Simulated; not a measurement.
# Na3SO4F, a composed functional: a self-consistent calculation at fixed positions

Program: an electronic-structure code (development build), plane waves with its own PAW datasets. The cell is strained, with displaced atoms. It was generated, and needn't be a real material.

## Input

Lengths are in Å, energies in eV and positions fractional. Keys for the starting density, mixing and convergence are left out.

```yaml
crystal:
  lattice:
    - [4.675163, 0.060848, 0.037709]
    - [-0.086036, 4.728515, 0.010539]
    - [-0.111156, -0.143604, 4.83923]
  atoms:
    - { symbol: Na, position: [0.501003, 0.498383, 0.999446] }
    - { symbol: Na, position: [0.004904, 0.487116, 0.495327] }
    - { symbol: Na, position: [0.500939, 0.009039, 0.498789] }
    - { symbol: S, position: [0.497301, 0.495378, 0.494416] }
    - { symbol: O, position: [0.320735, 0.303653, 0.310451] }
    - { symbol: O, position: [0.671997, 0.673635, 0.327415] }
    - { symbol: O, position: [0.323678, 0.667061, 0.665144] }
    - { symbol: O, position: [0.681589, 0.323929, 0.672727] }
    - { symbol: F, position: [0.991433, 0.997988, 0.002495] }
kpoints:
  mp_grid: { grid: [3, 3, 2], shift: [0, 0, 0] }
magnetization:
  spin_polarized: false
scf:
  occupations: { method: fermi_dirac }
hamiltonian:
  pseudopotentials: { kind: paw }
  xc:
    exchange: pbe
    correlation: pbe
    exx: { coeff: 0.278, omega: 0.195 }
basis:
  ecutwfc: 420
```

## Result

The hybrid ran on the mesh above. Its free energy and density were then corrected to a 4×4×4 mesh, by adding the change that a PBE run showed between the two meshes.

- Free energy: -8435.9178 eV per cell, -937.3242 eV per atom (its zero depends on the PAW datasets)
- Valence electrons: 64
- k-points at the start of the run: 10
- Spin: not polarised

Electrons near each atom are the smooth valence density's integral over a sphere (radii in Å: Na 1.40, S 1.32, O 0.95, F 0.96). The spheres may overlap, only waves up to 11 Å⁻¹ are summed, and the values aren't ionic charges.

| Atom | Electrons |
|---|---|
| Na 1 | 9.48 |
| Na 2 | 9.83 |
| Na 3 | 9.80 |
| S 4 | 11.04 |
| O 5 | 6.07 |
| O 6 | 6.14 |
| O 7 | 6.19 |
| O 8 | 6.11 |
| F 9 | 6.68 |

Long-wave Fourier components of the smooth valence density, as its integral over the cell times exp(-iG·r), in electrons:

| h k l | d, Å | Re | Im |
|---|---|---|---|
| 0 0 1 | 4.840 | -14.9 | -0.87 |
| 0 1 0 | 4.728 | -14.3 | -1.63 |
| 1 0 0 | 4.675 | -14.4 | 0.14 |
| 0 1 -1 | 3.429 | 6.00 | 1.04 |
| 1 0 -1 | 3.389 | 6.14 | 0.22 |
| 0 1 1 | 3.337 | 5.32 | 0.23 |
| 1 0 1 | 3.337 | 5.13 | 0.49 |
| 1 -1 0 | 3.333 | 5.68 | 0.29 |
| 1 1 0 | 3.315 | 5.18 | 0.19 |
| 1 1 -1 | 2.774 | 21.3 | -12.0 |
| 1 -1 1 | 2.756 | 21.1 | -12.5 |
| 1 -1 -1 | 2.735 | 22.0 | 11.7 |
| 1 1 1 | 2.698 | 20.3 | 13.1 |
| 0 0 2 | 2.420 | 15.5 | -0.28 |

This state isn't known to be the ground state.
